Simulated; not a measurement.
# LaAs, r2SCAN: a self-consistent calculation at fixed positions

Program: an electronic-structure code (development build), plane waves with its own PAW datasets. The cell is a known structure type with other elements put in, then strained and with its atoms displaced. It was generated, and needn't be a real material.

## Input

Lengths are in Å, energies in eV and positions fractional. Keys for the starting density, mixing and convergence are left out.

```yaml
crystal:
  lattice:
    - [0.001035, 3.089901, 3.080785]
    - [3.086151, 0.001549, 3.08027]
    - [3.08749, 3.090725, 0.00021]
  atoms:
    - { symbol: La, position: [0.985842, 0.0019, 0.998773] }
    - { symbol: As, position: [0.498196, 0.500055, 0.480198] }
kpoints:
  mp_grid: { grid: [5, 5, 5], shift: [0.0, 0.0, 0.0] }
magnetization:
  spin_polarized: false
scf:
  occupations: { method: gaussian, width: 0.2533 }
  lower_state_search: "off"
hamiltonian:
  pseudopotentials: { kind: paw }
  xc: r2scan
basis:
  ecutwfc: 500
```

## Result

- Free energy: -11132.9104 eV per cell, -5566.4552 eV per atom (its zero depends on the PAW datasets)
- Energy extrapolated to zero smearing: -11132.9060 eV per cell
- Valence electrons: 26
- k-points at the start of the run: 63
- Spin: not polarised

Electrons near each atom are the smooth valence density's integral over a sphere (radii in Å: La 1.40, As 1.40). The spheres may overlap, only waves up to 11 Å⁻¹ are summed, and the values aren't ionic charges.

| Atom | Electrons |
|---|---|
| La 1 | 8.15 |
| As 2 | 14.25 |

Long-wave Fourier components of the smooth valence density, as its integral over the cell times exp(-iG·r), in electrons:

| h k l | d, Å | Re | Im |
|---|---|---|---|
| 1 1 1 | 3.564 | -6.07 | -1.09 |
| 0 0 1 | 3.563 | -6.07 | -1.37 |
| 1 0 0 | 3.562 | -6.18 | 0.34 |
| 0 1 0 | 3.561 | -6.15 | -0.06 |
| 1 0 1 | 3.090 | 14.4 | 1.81 |
| 0 1 1 | 3.086 | 14.4 | 1.28 |
| 1 1 0 | 3.080 | 14.5 | 0.42 |
| 1 1 2 | 2.184 | 9.40 | 2.16 |
| 1 -1 0 | 2.183 | 9.65 | 0.29 |
| 2 1 1 | 2.182 | 9.54 | 1.46 |
| 0 1 -1 | 2.181 | 9.58 | -1.00 |
| 1 0 -1 | 2.180 | 9.58 | -0.71 |
| 1 2 1 | 2.180 | 9.56 | 1.18 |
| 2 1 2 | 1.863 | -5.25 | -1.56 |

This state isn't known to be the ground state.
